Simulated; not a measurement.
# F4S4Cu6, PBE: a self-consistent calculation at fixed positions

Program: an electronic-structure code (development build), plane waves with its own PAW datasets. The cell is a known structure type with other elements put in, then strained and with its atoms displaced. It was generated, and needn't be a real material.

## Input

Lengths are in Å, energies in eV and positions fractional. Keys for the starting density, mixing and convergence are left out.

```yaml
crystal:
  lattice:
    - [-3.548938, 3.548416, 3.550266]
    - [3.547348, -3.551966, 3.552225]
    - [3.548689, 3.551717, -3.553815]
  atoms:
    - { symbol: F, position: [0.103564, 0.068261, 0.095513] }
    - { symbol: F, position: [0.494632, 0.001759, 0.392471] }
    - { symbol: F, position: [0.410964, 0.47497, 0.003589] }
    - { symbol: F, position: [0.02015, 0.402106, 0.498598] }
    - { symbol: S, position: [0.549735, 0.553552, 0.537678] }
    - { symbol: S, position: [0.491773, 0.992883, 0.927271] }
    - { symbol: S, position: [0.918226, 0.493009, 0.988745] }
    - { symbol: S, position: [0.013034, 0.929012, 0.499301] }
    - { symbol: Cu, position: [0.253801, 0.586542, 0.315693] }
    - { symbol: Cu, position: [0.726676, 0.933915, 0.171506] }
    - { symbol: Cu, position: [0.342738, 0.247666, 0.570361] }
    - { symbol: Cu, position: [0.185629, 0.748493, 0.921662] }
    - { symbol: Cu, position: [0.56837, 0.32434, 0.245431] }
    - { symbol: Cu, position: [0.91511, 0.165449, 0.73213] }
kpoints:
  mp_grid: { grid: [4, 4, 4], shift: [0.0, 0.0, 0.0] }
magnetization:
  spin_polarized: false
scf:
  occupations: { method: fermi_dirac }
  lower_state_search: "off"
hamiltonian:
  pseudopotentials: { kind: paw }
  xc: pbe
basis:
  ecutwfc: 420
```

## Result

- Free energy: -46585.5892 eV per cell, -3327.5421 eV per atom (its zero depends on the PAW datasets)
- Energy extrapolated to zero smearing: -46585.4032 eV per cell
- Valence electrons: 166
- k-points at the start of the run: 36
- Spin: not polarised

Electrons near each atom are the smooth valence density's integral over a sphere (radii in Å: F 0.96, S 1.32, Cu 1.40). The spheres may overlap, only waves up to 11 Å⁻¹ are summed, and the values aren't ionic charges.

| Atom | Electrons |
|---|---|
| F 1 | 6.63 |
| F 2 | 6.66 |
| F 3 | 6.64 |
| F 4 | 6.62 |
| S 5 | 6.09 |
| S 6 | 6.12 |
| S 7 | 5.71 |
| S 8 | 5.66 |
| Cu 9 | 18.97 |
| Cu 10 | 18.92 |
| Cu 11 | 18.98 |
| Cu 12 | 18.99 |
| Cu 13 | 19.12 |
| Cu 14 | 18.82 |

Long-wave Fourier components of the smooth valence density, as its integral over the cell times exp(-iG·r), in electrons:

| h k l | d, Å | Re | Im |
|---|---|---|---|
| 0 1 -1 | 5.024 | -0.68 | 19.1 |
| 1 0 -1 | 5.021 | -0.18 | -21.8 |
| 1 -1 0 | 5.019 | -4.03 | 16.0 |
| 0 0 1 | 5.019 | -0.57 | -19.9 |
| 1 0 0 | 5.019 | -7.05 | -19.6 |
| 0 1 0 | 5.019 | 2.52 | -18.2 |
| 1 1 -1 | 3.551 | -11.1 | -1.94 |
| 1 -1 1 | 3.550 | -11.8 | 0.65 |
| 1 -1 -1 | 3.548 | -12.6 | -1.28 |
| 1 1 -2 | 2.900 | -22.2 | -29.4 |
| 0 1 -2 | 2.900 | 21.7 | 30.3 |
| 0 2 -1 | 2.900 | -13.8 | 34.9 |
| 1 -2 1 | 2.899 | -15.8 | -26.5 |
| 1 0 -2 | 2.898 | -20.6 | -29.8 |

This state isn't known to be the ground state.
